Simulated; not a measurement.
# Tb2Se8Ge2K2P, r2SCAN: a self-consistent calculation at fixed positions

Program: an electronic-structure code (development build), plane waves with its own PAW datasets. The cell is a crystal's, with a point defect. It was generated, and needn't be a real material.

## Input

Lengths are in Å, energies in eV and positions fractional. Keys for the starting density, mixing and convergence are left out.

```yaml
crystal:
  lattice:
    - [6.718826, -0.004387, -0.004764]
    - [-0.004529, 6.880456, -0.019112]
    - [-2.785296, -0.021442, 8.448331]
  atoms:
    - { symbol: Tb, position: [0.251288, 0.29738, 0.444655] }
    - { symbol: Tb, position: [0.716952, 0.77329, 0.542352] }
    - { symbol: Se, position: [0.49802, 0.012154, 0.717235] }
    - { symbol: Se, position: [0.497738, 0.550471, 0.271712] }
    - { symbol: Se, position: [0.520144, 0.534422, 0.725883] }
    - { symbol: Se, position: [0.44236, 0.032173, 0.277477] }
    - { symbol: Ge, position: [0.259639, 0.763004, 0.671951] }
    - { symbol: Ge, position: [0.720305, 0.258208, 0.323533] }
    - { symbol: Se, position: [0.914177, 0.272545, 0.151906] }
    - { symbol: Se, position: [0.069377, 0.748166, 0.831314] }
    - { symbol: Se, position: [0.069673, 0.702073, 0.41741] }
    - { symbol: Se, position: [0.935897, 0.210384, 0.574772] }
    - { symbol: K, position: [0.754117, 0.809762, 0.061658] }
    - { symbol: K, position: [0.271273, 0.27166, 0.942426] }
    - { symbol: P, position: [0.660624, 0.276835, 0.843953] }
kpoints:
  mp_grid: { grid: [3, 3, 2], shift: [0.0, 0.5, 0.0] }
magnetization:
  spin_polarized: false
scf:
  occupations: { method: fermi_dirac }
  lower_state_search: standard
hamiltonian:
  pseudopotentials: { kind: paw }
  xc: r2scan
total_charge: -2
basis:
  ecutwfc: 500
```

## Result

- Free energy: -76173.0298 eV per cell, -5078.2020 eV per atom (its zero depends on the PAW datasets)
- Energy extrapolated to zero smearing: -76172.8233 eV per cell
- Valence electrons: 219
- k-points at the start of the run: 10
- Spin: not polarised

Electrons near each atom are the smooth valence density's integral over a sphere (radii in Å: Tb 1.40, Se 1.40, Ge 1.40, K 1.40, P 1.39). The spheres may overlap, only waves up to 11 Å⁻¹ are summed, and the values aren't ionic charges.

| Atom | Electrons |
|---|---|
| Tb 1 | 16.89 |
| Tb 2 | 16.86 |
| Se 3 | 15.45 |
| Se 4 | 15.16 |
| Se 5 | 15.54 |
| Se 6 | 15.19 |
| Ge 7 | 13.66 |
| Ge 8 | 13.31 |
| Se 9 | 15.22 |
| Se 10 | 15.30 |
| Se 11 | 15.28 |
| Se 12 | 15.25 |
| K 13 | 7.82 |
| K 14 | 7.87 |
| P 15 | 4.91 |

Long-wave Fourier components of the smooth valence density, as its integral over the cell times exp(-iG·r), in electrons:

| h k l | d, Å | Re | Im |
|---|---|---|---|
| 0 0 1 | 8.446 | -48.4 | 2.00 |
| 0 1 0 | 6.880 | -3.31 | -0.43 |
| 1 0 0 | 6.380 | -14.4 | 0.04 |
| 1 0 -1 | 6.092 | -11.2 | 5.81 |
| 0 1 -1 | 5.349 | 34.9 | -11.5 |
| 0 1 1 | 5.320 | -32.7 | 1.95 |
| 1 -1 0 | 4.685 | -8.26 | 5.45 |
| 1 1 0 | 4.671 | 3.92 | 1.80 |
| 1 1 -1 | 4.564 | 13.3 | -6.65 |
| 1 -1 -1 | 4.559 | -8.69 | -9.78 |
| 1 0 1 | 4.462 | 15.2 | 2.88 |
| 0 0 2 | 4.223 | -27.6 | 2.61 |
| 1 0 -2 | 4.176 | 24.1 | 3.72 |
| 1 -1 1 | 3.752 | 2.84 | -7.55 |

This state isn't known to be the ground state.
